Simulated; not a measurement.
# Ge2Fe6, a composed functional: a self-consistent calculation at fixed positions

Program: an electronic-structure code (development build), plane waves with its own PAW datasets. The cell is a slab in vacuum. It was generated, and needn't be a real material.

## Input

Lengths are in Å, energies in eV and positions fractional. Keys for the starting density, mixing and convergence are left out.

```yaml
crystal:
  lattice:
    - [3.849421, 0.0, 0.0]
    - [-0.220139, 3.797219, 0.0]
    - [0.0, 0.0, 22.70804672]
  atoms:
    - { symbol: Ge, position: [0.972438, 0.005373, 0.46841009] }
    - { symbol: Ge, position: [0.008503, 0.953779, 0.62568335] }
    - { symbol: Fe, position: [0.518028, 0.528365, 0.46443914] }
    - { symbol: Fe, position: [0.500329, 0.529754, 0.61661778] }
    - { symbol: Fe, position: [0.076243, 0.553595, 0.37577672] }
    - { symbol: Fe, position: [0.034877, 0.543212, 0.52916485] }
    - { symbol: Fe, position: [0.473218, 0.984502, 0.37431665] }
    - { symbol: Fe, position: [0.473498, 0.007544, 0.53757495] }
kpoints:
  mp_grid: { grid: [5, 5, 1], shift: [0.5, 0.5, 0.0] }
magnetization:
  spin_polarized: false
scf:
  occupations: { method: fermi_dirac }
  lower_state_search: "off"
hamiltonian:
  pseudopotentials: { kind: paw }
  xc: { exchange: slater, correlation: lyp }
efield:
  axis: 3
  dipole_correction: true
basis:
  ecutwfc: 420
```

## Result

- Free energy: -34706.8883 eV per cell, -4338.3610 eV per atom (its zero depends on the PAW datasets)
- Energy extrapolated to zero smearing: -34706.4939 eV per cell
- Valence electrons: 124
- k-points at the start of the run: 13
- Spin: not polarised

Electrons near each atom are the smooth valence density's integral over a sphere (radii in Å: Ge 1.40, Fe 1.40). The spheres may overlap, only waves up to 11 Å⁻¹ are summed, and the values aren't ionic charges.

| Atom | Electrons |
|---|---|
| Ge 1 | 13.30 |
| Ge 2 | 12.80 |
| Fe 3 | 15.80 |
| Fe 4 | 15.43 |
| Fe 5 | 15.39 |
| Fe 6 | 16.01 |
| Fe 7 | 15.37 |
| Fe 8 | 15.87 |

Long-wave Fourier components of the smooth valence density, as its integral over the cell times exp(-iG·r), in electrons:

| h k l | d, Å | Re | Im |
|---|---|---|---|
| 0 0 1 | 22.708 | -104 | -1.63 |
| 0 0 2 | 11.354 | 56.5 | 1.39 |
| 0 0 3 | 7.569 | -7.53 | 1.02 |
| 0 0 4 | 5.677 | -18.3 | -4.06 |
| 0 0 5 | 4.542 | 13.4 | 5.52 |
| 1 0 0 | 3.843 | -5.43 | -10.3 |
| 0 1 0 | 3.797 | -2.84 | 15.8 |
| 1 0 1 | 3.789 | 1.04 | 7.86 |
| 1 0 -1 | 3.789 | 8.25 | 7.54 |
| 0 0 6 | 3.785 | 10.8 | -4.13 |
| 0 1 1 | 3.745 | 3.03 | -12.7 |
| 0 1 -1 | 3.745 | 3.01 | -12.4 |
| 1 0 2 | 3.640 | 1.71 | -0.97 |
| 1 0 -2 | 3.640 | -6.58 | -2.00 |

This state isn't known to be the ground state.
